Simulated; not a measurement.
# AgGd, HSE06: a self-consistent calculation at fixed positions

Program: an electronic-structure code (development build), plane waves with its own PAW datasets. The cell is strained, with displaced atoms. It was generated, and needn't be a real material.

## Input

Lengths are in Å, energies in eV and positions fractional. Keys for the starting density, mixing and convergence are left out.

```yaml
crystal:
  lattice:
    - [3.677739, 0.032545, -0.017717]
    - [0.032545, 3.655244, -0.011923]
    - [-0.017717, -0.011923, 3.669876]
  atoms:
    - { symbol: Ag, position: [0.959157, 0.040524, 0.017381] }
    - { symbol: Gd, position: [0.497063, 0.504187, 0.45097], spin: 7.0 }
kpoints:
  mp_grid: { grid: [3, 3, 3], shift: [0, 0, 0] }
magnetization:
  spin_polarized: true
scf:
  occupations: { method: fermi_dirac, width: 0.1185 }
hamiltonian:
  pseudopotentials: { kind: paw }
  xc: hse06
basis:
  ecutwfc: 420
```

## Result

The hybrid ran on the mesh above. Its free energy and density were then corrected to a 5×5×5 mesh, by adding the change that a PBE run showed between the two meshes.

- Free energy: -16929.1304 eV per cell, -8464.5652 eV per atom (its zero depends on the PAW datasets)
- Valence electrons: 37
- k-points at the start of the run: 14
- Spin: collinear
- Total spin moment of the cell: about 8.3 μB

Electrons near each atom are the smooth valence density's integral over a sphere (radii in Å: Ag 1.40, Gd 1.40). The spheres may overlap, only waves up to 11 Å⁻¹ are summed, and the values aren't ionic charges. The spin moments are the program's own, from other spheres that don't overlap.

| Atom | Electrons | Spin moment, μB |
|---|---|---|
| Ag 1 | 18.16 | 0.18 |
| Gd 2 | 15.65 | 7.49 |

Long-wave Fourier components of the smooth valence density, as its integral over the cell times exp(-iG·r), in electrons:

| h k l | d, Å | Re | Im |
|---|---|---|---|
| 1 0 0 | 3.677 | 1.84 | 3.45 |
| 0 0 1 | 3.670 | 2.81 | -5.25 |
| 0 1 0 | 3.655 | 1.85 | -3.31 |
| 1 1 0 | 2.615 | 20.4 | -0.05 |
| 1 0 -1 | 2.610 | 19.2 | 1.46 |
| 0 1 -1 | 2.598 | 19.6 | -4.58 |
| 1 0 1 | 2.585 | 19.5 | 4.51 |
| 0 1 1 | 2.581 | 19.0 | -1.49 |
| 1 -1 0 | 2.570 | 18.6 | 5.83 |
| 1 1 -1 | 2.141 | 2.13 | 3.25 |
| 1 1 1 | 2.119 | 2.08 | -3.06 |
| 1 -1 -1 | 2.107 | 0.37 | 6.99 |
| 1 -1 1 | 2.103 | 1.54 | 1.03 |
| 2 0 0 | 1.839 | 12.1 | 3.85 |

This state isn't known to be the ground state.
